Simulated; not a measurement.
# Mg15O16, r2SCAN: a self-consistent calculation at fixed positions

Program: an electronic-structure code (development build), plane waves with its own PAW datasets. The cell is a crystal's, with a point defect. It was generated, and needn't be a real material.

## Input

Lengths are in Å, energies in eV and positions fractional. Keys for the starting density, mixing and convergence are left out.

```yaml
crystal:
  lattice:
    - [-4.22802322, 4.22802322, 4.22802322]
    - [4.22802322, -4.22802322, 4.22802322]
    - [4.22802322, 4.22802322, -4.22802322]
  atoms:
    - { symbol: Mg, position: [0.0, 0.25, 0.75] }
    - { symbol: Mg, position: [0.0, 0.5, 0.5] }
    - { symbol: Mg, position: [0.0, 0.75, 0.25] }
    - { symbol: Mg, position: [0.25, 0.0, 0.75] }
    - { symbol: Mg, position: [0.25, 0.25, 0.5] }
    - { symbol: Mg, position: [0.25, 0.5, 0.25] }
    - { symbol: Mg, position: [0.25, 0.75, 0.0] }
    - { symbol: Mg, position: [0.5, 0.0, 0.5] }
    - { symbol: Mg, position: [0.5, 0.25, 0.25] }
    - { symbol: Mg, position: [0.5, 0.5, 0.0] }
    - { symbol: Mg, position: [0.5, 0.75, 0.75] }
    - { symbol: Mg, position: [0.75, 0.0, 0.25] }
    - { symbol: Mg, position: [0.75, 0.25, 0.0] }
    - { symbol: Mg, position: [0.75, 0.5, 0.75] }
    - { symbol: Mg, position: [0.75, 0.75, 0.5] }
    - { symbol: O, position: [0.5, 0.5, 0.5] }
    - { symbol: O, position: [0.5, 0.75, 0.25] }
    - { symbol: O, position: [0.5, 0.0, 0.0] }
    - { symbol: O, position: [0.5, 0.25, 0.75] }
    - { symbol: O, position: [0.75, 0.5, 0.25] }
    - { symbol: O, position: [0.75, 0.75, 0.0], spin: 0.3333 }
    - { symbol: O, position: [0.75, 0.0, 0.75], spin: 0.3333 }
    - { symbol: O, position: [0.75, 0.25, 0.5] }
    - { symbol: O, position: [0.0, 0.5, 0.0] }
    - { symbol: O, position: [0.0, 0.75, 0.75], spin: 0.3333 }
    - { symbol: O, position: [0.0, 0.0, 0.5] }
    - { symbol: O, position: [0.0, 0.25, 0.25], spin: 0.3333 }
    - { symbol: O, position: [0.25, 0.5, 0.75] }
    - { symbol: O, position: [0.25, 0.75, 0.5] }
    - { symbol: O, position: [0.25, 0.0, 0.25], spin: 0.3333 }
    - { symbol: O, position: [0.25, 0.25, 0.0], spin: 0.3333 }
kpoints:
  mp_grid: { grid: [3, 3, 3], shift: [0.0, 0.0, 0.0] }
magnetization:
  spin_polarized: true
scf:
  occupations: { method: fermi_dirac }
hamiltonian:
  pseudopotentials: { kind: paw }
  xc: r2scan
basis:
  ecutwfc: 500
```

## Result

- Free energy: -38037.1773 eV per cell, -1227.0057 eV per atom (its zero depends on the PAW datasets)
- Energy extrapolated to zero smearing: -38037.0388 eV per cell
- Valence electrons: 246
- k-points at the start of the run: 4
- Spin: collinear

Electrons near each atom are the smooth valence density's integral over a sphere (radii in Å: Mg 1.40, O 0.95). The spheres may overlap, only waves up to 11 Å⁻¹ are summed, and the values aren't ionic charges. The spin moments are the program's own, from other spheres that don't overlap.

| Atom | Electrons | Spin moment, μB |
|---|---|---|
| Mg 1 | 9.63 | 0.00 |
| Mg 2 | 9.65 | 0.00 |
| Mg 3 | 9.63 | 0.00 |
| Mg 4 | 9.63 | 0.00 |
| Mg 5 | 9.63 | 0.00 |
| Mg 6 | 9.63 | 0.00 |
| Mg 7 | 9.63 | 0.00 |
| Mg 8 | 9.65 | 0.00 |
| Mg 9 | 9.63 | 0.00 |
| Mg 10 | 9.65 | 0.00 |
| Mg 11 | 9.63 | 0.00 |
| Mg 12 | 9.63 | 0.00 |
| Mg 13 | 9.63 | 0.00 |
| Mg 14 | 9.63 | 0.00 |
| Mg 15 | 9.63 | 0.00 |
| O 16 | 5.81 | 0.01 |
| O 17 | 5.81 | 0.05 |
| O 18 | 5.81 | 0.01 |
| O 19 | 5.81 | 0.05 |
| O 20 | 5.81 | 0.05 |
| O 21 | 5.70 | 0.26 |
| O 22 | 5.70 | 0.26 |
| O 23 | 5.81 | 0.05 |
| O 24 | 5.81 | 0.01 |
| O 25 | 5.70 | 0.26 |
| O 26 | 5.81 | 0.01 |
| O 27 | 5.70 | 0.26 |
| O 28 | 5.81 | 0.05 |
| O 29 | 5.81 | 0.05 |
| O 30 | 5.70 | 0.26 |
| O 31 | 5.70 | 0.26 |

Long-wave Fourier components of the smooth valence density, as the integral over the cell of the density times exp(-iG·r), in electrons:

| h k l | d, Å | Re | Im |
|---|---|---|---|
| 0 0 1 | 5.979 | -8.76 | 0.00 |
| 0 1 0 | 5.979 | -8.76 | 0.00 |
| 0 1 -1 | 5.979 | -8.76 | 0.00 |
| 1 0 0 | 5.979 | -8.76 | 0.00 |
| 1 0 -1 | 5.979 | -8.76 | 0.00 |
| 1 -1 0 | 5.979 | -8.76 | 0.00 |
| 1 1 -1 | 4.228 | -8.12 | 0.00 |
| 1 -1 1 | 4.228 | -8.12 | 0.00 |
| 1 -1 -1 | 4.228 | -8.12 | 0.00 |
| 0 1 1 | 3.452 | -7.44 | 0.00 |
| 0 1 -2 | 3.452 | -7.44 | 0.00 |
| 1 0 1 | 3.452 | -7.44 | 0.00 |
| 1 0 -2 | 3.452 | -7.44 | 0.00 |
| 1 -2 0 | 3.452 | -7.44 | 0.00 |

This state isn't known to be the ground state.
